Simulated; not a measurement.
# Pt5Au, PBEsol: a self-consistent calculation at fixed positions

Program: an electronic-structure code (development build), plane waves with its own PAW datasets. The cell is a known structure type with other elements put in, at an estimated volume. It was generated, and needn't be a real material.

## Input

Lengths are in Å, energies in eV and positions fractional. Keys for the starting density, mixing and convergence are left out.

```yaml
crystal:
  lattice:
    - [5.098208, 0.0, 0.0]
    - [-2.549104, 4.415181, 0.0]
    - [0.0, 0.0, 4.16124]
  atoms:
    - { symbol: Pt, position: [0.5, 0.0, 0.5] }
    - { symbol: Pt, position: [0.5, 0.5, 0.5] }
    - { symbol: Pt, position: [0.0, 0.5, 0.5] }
    - { symbol: Au, position: [0.0, 0.0, 0.0] }
    - { symbol: Pt, position: [0.3333, 0.6667, 0.0] }
    - { symbol: Pt, position: [0.6666, 0.3333, 0.0] }
kpoints:
  mp_grid: { grid: [4, 4, 4], shift: [0.0, 0.0, 0.0] }
magnetization:
  spin_polarized: false
scf:
  occupations: { method: fermi_dirac }
  lower_state_search: "off"
hamiltonian:
  pseudopotentials: { kind: paw }
  xc: pbesol
basis:
  ecutwfc: 420
```

## Result

- Free energy: -74923.2960 eV per cell, -12487.2160 eV per atom (its zero depends on the PAW datasets)
- Energy extrapolated to zero smearing: -74923.1867 eV per cell
- Valence electrons: 109
- k-points at the start of the run: 21
- Spin: not polarised

Electrons near each atom are the smooth valence density's integral over a sphere (radii in Å: Pt 1.40, Au 1.40). The spheres may overlap, only waves up to 11 Å⁻¹ are summed, and the values aren't ionic charges.

| Atom | Electrons |
|---|---|
| Pt 1 | 17.52 |
| Pt 2 | 17.52 |
| Pt 3 | 17.52 |
| Au 4 | 17.69 |
| Pt 5 | 17.37 |
| Pt 6 | 17.37 |

Long-wave Fourier components of the smooth valence density, as its integral over the cell times exp(-iG·r), in electrons:

| h k l | d, Å | Re | Im |
|---|---|---|---|
| 0 1 0 | 4.415 | -13.0 | 0.00 |
| 1 0 0 | 4.415 | -13.0 | 0.00 |
| 1 -1 0 | 4.415 | -13.0 | 0.00 |
| 0 0 1 | 4.161 | 0.88 | 0.00 |
| 0 1 1 | 3.028 | 11.7 | 0.00 |
| 0 1 -1 | 3.028 | 11.7 | 0.00 |
| 1 0 1 | 3.028 | 11.7 | 0.00 |
| 1 0 -1 | 3.028 | 11.7 | 0.00 |
| 1 -1 1 | 3.028 | 11.7 | 0.00 |
| 1 -1 -1 | 3.028 | 11.7 | 0.00 |
| 1 1 0 | 2.549 | 18.9 | 0.01 |
| 1 -2 0 | 2.549 | 18.9 | 0.01 |
| 2 -1 0 | 2.549 | 18.9 | 0.01 |
| 0 2 0 | 2.208 | 23.2 | 0.00 |

This state isn't known to be the ground state.
